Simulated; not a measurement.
# ReTa, r2SCAN: a self-consistent calculation at fixed positions

Program: an electronic-structure code (development build), plane waves with its own PAW datasets. The system is an isolated atom, molecule or cluster in a periodic box.

## Input

Lengths are in Å, energies in eV and positions fractional. Keys for the starting density, mixing and convergence are left out.

```yaml
crystal:
  lattice:
    - [11.478275, 0.0, 0.0]
    - [0.0, 12.252212, 0.0]
    - [0.0, 0.0, 9.905162]
  atoms:
    - { symbol: Re, position: [0.363567602, 0.346146441, 0.560489089], spin: 5.0 }
    - { symbol: Ta, position: [0.636432398, 0.653853559, 0.439510911], spin: 3.0 }
kpoints:
  mp_grid: { grid: [1, 1, 1], shift: [0.0, 0.0, 0.0] }
magnetization:
  spin_polarized: true
scf:
  occupations: { method: fermi_dirac }
hamiltonian:
  pseudopotentials: { kind: paw }
  xc: r2scan
basis:
  ecutwfc: 500
```

## Result

- Free energy: -20809.6763 eV per cell, -10404.8381 eV per atom (its zero depends on the PAW datasets)
- Energy extrapolated to zero smearing: -20809.6737 eV per cell
- Valence electrons: 28
- k-points at the start of the run: 1
- Spin: collinear
- Total spin moment of the cell: about 8.0 μB

Electrons near each atom are the smooth valence density's integral over a sphere (radii in Å: Re 1.40, Ta 1.40). The spheres may overlap, only waves up to 11 Å⁻¹ are summed, and the values aren't ionic charges. The spin moments are the program's own, from other spheres that don't overlap.

| Atom | Electrons | Spin moment, μB |
|---|---|---|
| Re 1 | 12.92 | 5.02 |
| Ta 2 | 10.73 | 2.97 |

Long-wave Fourier components of the smooth valence density, as its integral over the cell times exp(-iG·r), in electrons:

| h k l | d, Å | Re | Im |
|---|---|---|---|
| 0 1 0 | 12.252 | -15.2 | -1.66 |
| 1 0 0 | 11.478 | -17.3 | -1.52 |
| 0 0 1 | 9.905 | -24.1 | 0.75 |
| 1 1 0 | 8.377 | -6.31 | 1.96 |
| 1 -1 0 | 8.377 | 25.1 | -0.22 |
| 0 1 1 | 7.703 | 20.7 | 1.12 |
| 0 1 -1 | 7.703 | 5.53 | 1.97 |
| 1 0 1 | 7.499 | 21.9 | 0.93 |
| 1 0 -1 | 7.499 | 8.09 | 1.90 |
| 1 1 1 | 6.396 | -3.00 | -1.98 |
| 1 1 -1 | 6.396 | 14.0 | -1.62 |
| 1 -1 1 | 6.396 | -20.8 | 0.95 |
| 1 -1 -1 | 6.396 | -22.8 | -0.54 |
| 0 2 0 | 6.126 | -8.25 | 1.87 |

A later search on this cell and these settings reached a state 3.8 meV per atom lower, so the state above isn't the ground state.
